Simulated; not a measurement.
# Ba2Au4S4, PBE: a self-consistent calculation at fixed positions

Program: an electronic-structure code (development build), plane waves with its own PAW datasets. The cell is strained, with displaced atoms. It was generated, and needn't be a real material.

## Input

Lengths are in Å, energies in eV and positions fractional. Keys for the starting density, mixing and convergence are left out.

```yaml
crystal:
  lattice:
    - [-0.059879, 6.254165, 0.010363]
    - [6.45874, -0.059879, -0.050433]
    - [3.249895, 3.086774, -6.228874]
  atoms:
    - { symbol: Ba, position: [0.373855, 0.627279, 0.75166] }
    - { symbol: Ba, position: [0.629363, 0.372502, 0.248697] }
    - { symbol: Au, position: [0.001829, 0.508138, 0.500042] }
    - { symbol: Au, position: [0.494309, 0.991442, 0.010506] }
    - { symbol: Au, position: [0.996161, 0.000733, 0.507404] }
    - { symbol: Au, position: [0.998574, 0.999265, 0.002541] }
    - { symbol: S, position: [0.111479, 0.389914, 0.24276] }
    - { symbol: S, position: [0.370789, 0.126963, 0.740976] }
    - { symbol: S, position: [0.86418, 0.619086, 0.76458] }
    - { symbol: S, position: [0.615023, 0.858777, 0.258384] }
kpoints:
  mp_grid: { grid: [3, 3, 3], shift: [0.0, 0.0, 0.0] }
magnetization:
  spin_polarized: false
scf:
  occupations: { method: fermi_dirac }
  lower_state_search: "off"
hamiltonian:
  pseudopotentials: { kind: paw }
  xc: pbe
total_charge: 1
basis:
  ecutwfc: 420
```

## Result

- Free energy: -68122.9337 eV per cell, -6812.2934 eV per atom (its zero depends on the PAW datasets)
- Energy extrapolated to zero smearing: -68122.8541 eV per cell
- Valence electrons: 119
- k-points at the start of the run: 14
- Spin: not polarised

Electrons near each atom are the smooth valence density's integral over a sphere (radii in Å: Ba 1.40, Au 1.40, S 1.32). The spheres may overlap, only waves up to 11 Å⁻¹ are summed, and the values aren't ionic charges.

| Atom | Electrons |
|---|---|
| Ba 1 | 7.34 |
| Ba 2 | 7.35 |
| Au 3 | 17.91 |
| Au 4 | 17.99 |
| Au 5 | 17.91 |
| Au 6 | 17.98 |
| S 7 | 5.52 |
| S 8 | 5.55 |
| S 9 | 5.55 |
| S 10 | 5.66 |

Long-wave Fourier components of the smooth valence density, as its integral over the cell times exp(-iG·r), in electrons:

| h k l | d, Å | Re | Im |
|---|---|---|---|
| 0 0 1 | 6.208 | 0.23 | -0.60 |
| 0 1 1 | 5.766 | 22.7 | 0.29 |
| 0 1 0 | 5.692 | 22.2 | 2.20 |
| 1 0 0 | 5.592 | 23.0 | 0.09 |
| 1 0 1 | 5.578 | -22.0 | 0.81 |
| 1 -1 0 | 4.535 | -0.66 | 0.11 |
| 1 1 1 | 4.450 | -0.22 | -0.95 |
| 1 -1 -1 | 3.686 | -4.40 | -1.81 |
| 1 -1 1 | 3.639 | 4.33 | 2.43 |
| 1 1 2 | 3.632 | 4.37 | 0.97 |
| 1 1 0 | 3.602 | -4.23 | -0.94 |
| 0 1 2 | 3.510 | 31.6 | -2.55 |
| 0 1 -1 | 3.460 | 30.9 | 0.40 |
| 1 0 -1 | 3.456 | -31.5 | -1.41 |

This state isn't known to be the ground state.
